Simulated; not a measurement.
# PrPd5, a composed functional: a self-consistent calculation at fixed positions

Program: an electronic-structure code (development build), plane waves with its own PAW datasets. The cell is a known structure type with other elements put in, at an estimated volume. It was generated, and needn't be a real material.

## Input

Lengths are in Å, energies in eV and positions fractional. Keys for the starting density, mixing and convergence are left out.

```yaml
crystal:
  lattice:
    - [2.629317, 4.554107, 0.0]
    - [-2.629317, 4.554107, 0.0]
    - [0.0, 0.0, 4.311726]
  atoms:
    - { symbol: Pr, position: [0.0, 0.0, 0.0] }
    - { symbol: Pd, position: [0.5, 0.5, 0.5] }
    - { symbol: Pd, position: [0.5, 0.0, 0.5] }
    - { symbol: Pd, position: [0.0, 0.5, 0.5] }
    - { symbol: Pd, position: [0.3333, 0.3334, 0.0] }
    - { symbol: Pd, position: [0.6666, 0.6667, 0.0] }
kpoints:
  mp_grid: { grid: [2, 2, 3], shift: [0, 0, 0] }
magnetization:
  spin_polarized: false
scf:
  occupations: { method: fermi_dirac, width: 0.0252 }
hamiltonian:
  pseudopotentials: { kind: paw }
  xc:
    exchange: hjs_pbesol
    correlation: pbesol
    exx: { coeff: 0.192, omega: 0.203 }
basis:
  ecutwfc: 420
```

## Result

The hybrid ran on the mesh above. Its free energy and density were then corrected to a 4×4×4 mesh, by adding the change that a PBEsol run showed between the two meshes.

- Free energy: -41476.6888 eV per cell, -6912.7815 eV per atom (its zero depends on the PAW datasets)
- Valence electrons: 103
- k-points at the start of the run: 6
- Spin: not polarised

Electrons near each atom are the smooth valence density's integral over a sphere (radii in Å: Pr 1.40, Pd 1.40). The spheres may overlap, only waves up to 11 Å⁻¹ are summed, and the values aren't ionic charges.

| Atom | Electrons |
|---|---|
| Pr 1 | 10.30 |
| Pd 2 | 17.54 |
| Pd 3 | 17.55 |
| Pd 4 | 17.55 |
| Pd 5 | 17.54 |
| Pd 6 | 17.54 |

Long-wave Fourier components of the smooth valence density, as the integral over the cell of the density times exp(-iG·r), in electrons:

| h k l | d, Å | Re | Im |
|---|---|---|---|
| 0 1 0 | 4.554 | -21.0 | 0.00 |
| 1 0 0 | 4.554 | -21.0 | 0.00 |
| 1 1 0 | 4.554 | -21.0 | 0.00 |
| 0 0 1 | 4.312 | -6.11 | 0.00 |
| 0 1 1 | 3.131 | 5.85 | 0.00 |
| 0 1 -1 | 3.131 | 5.85 | 0.00 |
| 1 0 1 | 3.131 | 5.85 | 0.00 |
| 1 0 -1 | 3.131 | 5.85 | 0.00 |
| 1 1 1 | 3.131 | 5.88 | 0.00 |
| 1 1 -1 | 3.131 | 5.88 | 0.00 |
| 1 -1 0 | 2.629 | 14.7 | 0.01 |
| 1 2 0 | 2.629 | 14.7 | -0.01 |
| 2 1 0 | 2.629 | 14.7 | 0.01 |
| 0 2 0 | 2.277 | 20.9 | 0.01 |

This state isn't known to be the ground state. Spin polarisation was switched off, and a magnetic state may lie much lower.
